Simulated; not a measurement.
# Na4Ni4O12, PBE: a self-consistent calculation at fixed positions

Program: an electronic-structure code (development build), plane waves with its own PAW datasets. The cell is a known structure type with other elements put in, at an estimated volume. It was generated, and needn't be a real material.

## Input

Lengths are in Å, energies in eV and positions fractional. Keys for the starting density, mixing and convergence are left out.

```yaml
crystal:
  lattice:
    - [2.5634259, 4.43997737, 0.0]
    - [-2.5634259, 4.43997737, 0.0]
    - [0.0, -5.91997115, 10.00129039]
  atoms:
    - { symbol: Na, position: [0.357, 0.357, 0.0355] }
    - { symbol: Na, position: [0.357, 0.357, 0.5355] }
    - { symbol: Na, position: [0.643, 0.643, 0.4645] }
    - { symbol: Na, position: [0.643, 0.643, 0.9645] }
    - { symbol: Ni, position: [0.1494, 0.1494, 0.2241] }
    - { symbol: Ni, position: [0.1494, 0.1494, 0.7241] }
    - { symbol: Ni, position: [0.8506, 0.8506, 0.2759] }
    - { symbol: Ni, position: [0.8506, 0.8506, 0.7759] }
    - { symbol: O, position: [0.545, 0.981, 0.3585] }
    - { symbol: O, position: [0.545, 0.981, 0.8585] }
    - { symbol: O, position: [0.191, 0.545, 0.3585] }
    - { symbol: O, position: [0.191, 0.545, 0.8585] }
    - { symbol: O, position: [0.981, 0.191, 0.3585] }
    - { symbol: O, position: [0.981, 0.191, 0.8585] }
    - { symbol: O, position: [0.455, 0.019, 0.1415] }
    - { symbol: O, position: [0.455, 0.019, 0.6415] }
    - { symbol: O, position: [0.809, 0.455, 0.1415] }
    - { symbol: O, position: [0.809, 0.455, 0.6415] }
    - { symbol: O, position: [0.019, 0.809, 0.1415] }
    - { symbol: O, position: [0.019, 0.809, 0.6415] }
kpoints:
  mp_grid: { grid: [4, 4, 2], shift: [0.0, 0.0, 0.5] }
magnetization:
  spin_polarized: true
scf:
  occupations: { method: fermi_dirac }
hamiltonian:
  pseudopotentials: { kind: paw }
  xc: pbe
basis:
  ecutwfc: 420
```

## Result

- Free energy: -36098.0960 eV per cell, -1804.9048 eV per atom (its zero depends on the PAW datasets)
- Energy extrapolated to zero smearing: -36097.8571 eV per cell
- Valence electrons: 180
- k-points at the start of the run: 16 (the crystal's symmetry wasn't imposed)
- Spin: collinear
- Total spin moment of the cell: about 3.7 μB

Electrons near each atom are the smooth valence density's integral over a sphere (radii in Å: Na 1.40, Ni 1.38, O 0.95). The spheres may overlap, only waves up to 11 Å⁻¹ are summed, and the values aren't ionic charges. The spin moments are the program's own, from other spheres that don't overlap.

| Atom | Electrons | Spin moment, μB |
|---|---|---|
| Na 1 | 8.56 | 0.00 |
| Na 2 | 8.56 | 0.00 |
| Na 3 | 8.56 | 0.00 |
| Na 4 | 8.56 | 0.00 |
| Ni 5 | 18.49 | 0.29 |
| Ni 6 | 18.49 | 0.29 |
| Ni 7 | 18.49 | 0.29 |
| Ni 8 | 18.49 | 0.29 |
| O 9 | 5.51 | 0.18 |
| O 10 | 5.51 | 0.18 |
| O 11 | 5.51 | 0.18 |
| O 12 | 5.51 | 0.18 |
| O 13 | 5.51 | 0.18 |
| O 14 | 5.51 | 0.18 |
| O 15 | 5.51 | 0.18 |
| O 16 | 5.51 | 0.18 |
| O 17 | 5.51 | 0.18 |
| O 18 | 5.51 | 0.18 |
| O 19 | 5.51 | 0.18 |
| O 20 | 5.51 | 0.18 |

Long-wave Fourier components of the smooth valence density, as its integral over the cell times exp(-iG·r), in electrons:

| h k l | d, Å | Re | Im |
|---|---|---|---|
| 0 0 2 | 5.001 | -45.1 | 0.00 |
| 0 1 0 | 4.257 | 25.3 | 0.00 |
| 1 0 0 | 4.257 | 25.3 | 0.00 |
| 1 1 -2 | 4.257 | 25.3 | 0.00 |
| 0 1 -2 | 3.821 | -36.2 | 0.00 |
| 1 0 -2 | 3.821 | -36.2 | 0.00 |
| 1 1 0 | 3.821 | -36.2 | 0.00 |
| 0 1 2 | 2.865 | -58.6 | 0.00 |
| 1 0 2 | 2.865 | -58.6 | 0.00 |
| 1 1 -4 | 2.865 | -58.6 | 0.00 |
| 1 -1 0 | 2.563 | 54.0 | 0.00 |
| 1 2 -2 | 2.563 | 54.0 | 0.00 |
| 2 1 -2 | 2.563 | 54.0 | 0.00 |
| 0 0 4 | 2.500 | 11.9 | 0.00 |

This state isn't known to be the ground state.
